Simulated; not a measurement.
# Ni2NdSi2, PBE: a self-consistent calculation at fixed positions

Program: an electronic-structure code (development build), plane waves with its own PAW datasets. The cell is a slab in vacuum. It was generated, and needn't be a real material.

## Input

Lengths are in Å, energies in eV and positions fractional. Keys for the starting density, mixing and convergence are left out.

```yaml
crystal:
  lattice:
    - [3.899244, 0.0, 0.0]
    - [1.774888, 5.200499, 0.0]
    - [0.0, 0.0, 15.649849]
  atoms:
    - { symbol: Ni, position: [0.101781, 0.797927, 0.211264] }
    - { symbol: Ni, position: [0.631406, 0.637289, 0.071331] }
    - { symbol: Nd, position: [0.060189, 0.994679, 0.024183] }
    - { symbol: Si, position: [0.29716, 0.392668, 0.123883] }
    - { symbol: Si, position: [0.48263, 0.014885, 0.163124] }
kpoints:
  mp_grid: { grid: [5, 4, 1], shift: [0.0, 0.5, 0.0] }
magnetization:
  spin_polarized: false
scf:
  occupations: { method: fermi_dirac }
  lower_state_search: "off"
hamiltonian:
  pseudopotentials: { kind: paw }
  xc: pbe
basis:
  ecutwfc: 420
```

## Result

- Free energy: -20278.4271 eV per cell, -4055.6854 eV per atom (its zero depends on the PAW datasets)
- Energy extrapolated to zero smearing: -20278.0811 eV per cell
- Valence electrons: 58
- k-points at the start of the run: 10
- Spin: not polarised

Electrons near each atom are the smooth valence density's integral over a sphere (radii in Å: Ni 1.38, Nd 1.40, Si 1.40). The spheres may overlap, only waves up to 11 Å⁻¹ are summed, and the values aren't ionic charges.

| Atom | Electrons |
|---|---|
| Ni 1 | 17.41 |
| Ni 2 | 17.67 |
| Nd 3 | 11.64 |
| Si 4 | 3.54 |
| Si 5 | 3.72 |

Long-wave Fourier components of the smooth valence density, as its integral over the cell times exp(-iG·r), in electrons:

| h k l | d, Å | Re | Im |
|---|---|---|---|
| 0 0 1 | 15.650 | 38.4 | -33.1 |
| 0 0 2 | 7.825 | 5.77 | -31.6 |
| 0 0 3 | 5.217 | -2.23 | -10.7 |
| 0 1 0 | 5.200 | 5.13 | 26.3 |
| 0 1 1 | 4.935 | 20.3 | 11.3 |
| 0 1 -1 | 4.935 | -17.3 | 16.4 |
| 0 1 2 | 4.331 | 12.1 | -2.72 |
| 0 1 -2 | 4.331 | -17.4 | -7.74 |
| 0 0 4 | 3.913 | 9.29 | -5.84 |
| 1 0 0 | 3.690 | 7.02 | -2.73 |
| 0 1 3 | 3.683 | 1.21 | 3.88 |
| 0 1 -3 | 3.683 | 1.55 | -15.5 |
| 1 1 0 | 3.610 | 15.4 | -7.27 |
| 1 0 1 | 3.592 | -5.63 | -2.99 |

This state isn't known to be the ground state.
